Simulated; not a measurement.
# Mg4Pd4Eu3Er, a composed functional: a self-consistent calculation at fixed positions

Program: an electronic-structure code (development build), plane waves with its own PAW datasets. The cell is a crystal's, with a point defect. It was generated, and needn't be a real material.

## Input

Lengths are in Å, energies in eV and positions fractional. Keys for the starting density, mixing and convergence are left out.

```yaml
crystal:
  lattice:
    - [7.631597, 0.027947, -0.07062]
    - [0.016322, 4.431829, 0.072683]
    - [-0.081151, 0.143011, 8.806043]
  atoms:
    - { symbol: Mg, position: [0.135571, 0.249517, 0.057998] }
    - { symbol: Mg, position: [0.356949, 0.772389, 0.554079] }
    - { symbol: Mg, position: [0.650345, 0.225049, 0.437731] }
    - { symbol: Mg, position: [0.874258, 0.717949, 0.934009] }
    - { symbol: Pd, position: [0.272677, 0.269619, 0.380898] }
    - { symbol: Pd, position: [0.239454, 0.778398, 0.877097] }
    - { symbol: Pd, position: [0.762494, 0.231053, 0.121029] }
    - { symbol: Pd, position: [0.729542, 0.75057, 0.60438] }
    - { symbol: Eu, position: [0.038504, 0.239364, 0.68209] }
    - { symbol: Er, position: [0.464943, 0.701801, 0.180046] }
    - { symbol: Eu, position: [0.529806, 0.24287, 0.824935] }
    - { symbol: Eu, position: [0.959982, 0.772396, 0.310594] }
kpoints:
  mp_grid: { grid: [3, 4, 2], shift: [0.5, 0.0, 0.0] }
magnetization:
  spin_polarized: false
scf:
  occupations: { method: fermi_dirac }
  lower_state_search: "off"
hamiltonian:
  pseudopotentials: { kind: paw }
  xc: { exchange: pbe, correlation: pbe }
basis:
  ecutwfc: 420
```

## Result

- Free energy: -73959.3305 eV per cell, -6163.2775 eV per atom (its zero depends on the PAW datasets)
- Energy extrapolated to zero smearing: -73957.6682 eV per cell
- Valence electrons: 185
- k-points at the start of the run: 14
- Spin: not polarised

Electrons near each atom are the smooth valence density's integral over a sphere (radii in Å: Mg 1.40, Pd 1.40, Eu 1.40, Er 1.40). The spheres may overlap, only waves up to 11 Å⁻¹ are summed, and the values aren't ionic charges.

| Atom | Electrons |
|---|---|
| Mg 1 | 8.95 |
| Mg 2 | 8.96 |
| Mg 3 | 9.00 |
| Mg 4 | 8.93 |
| Pd 5 | 17.22 |
| Pd 6 | 17.24 |
| Pd 7 | 17.22 |
| Pd 8 | 17.23 |
| Eu 9 | 14.68 |
| Er 10 | 19.91 |
| Eu 11 | 14.67 |
| Eu 12 | 14.69 |

Long-wave Fourier components of the smooth valence density, as its integral over the cell times exp(-iG·r), in electrons:

| h k l | d, Å | Re | Im |
|---|---|---|---|
| 0 0 1 | 8.801 | 1.99 | -6.15 |
| 1 0 0 | 7.630 | -5.90 | -1.57 |
| 1 0 -1 | 5.819 | -0.94 | -7.04 |
| 1 0 1 | 5.713 | 3.16 | 3.20 |
| 0 1 0 | 4.430 | 1.35 | 4.01 |
| 0 0 2 | 4.401 | -6.08 | -2.54 |
| 0 1 1 | 4.010 | -4.25 | 5.74 |
| 0 1 -1 | 3.906 | -0.19 | -4.76 |
| 1 1 0 | 3.844 | 5.62 | -2.97 |
| 1 0 -2 | 3.843 | -27.6 | 0.08 |
| 1 -1 0 | 3.818 | 3.71 | 5.61 |
| 2 0 0 | 3.815 | -12.8 | 4.02 |
| 1 0 2 | 3.782 | 30.4 | 5.31 |
| 1 -1 -1 | 3.552 | -29.7 | 3.43 |

This state isn't known to be the ground state.
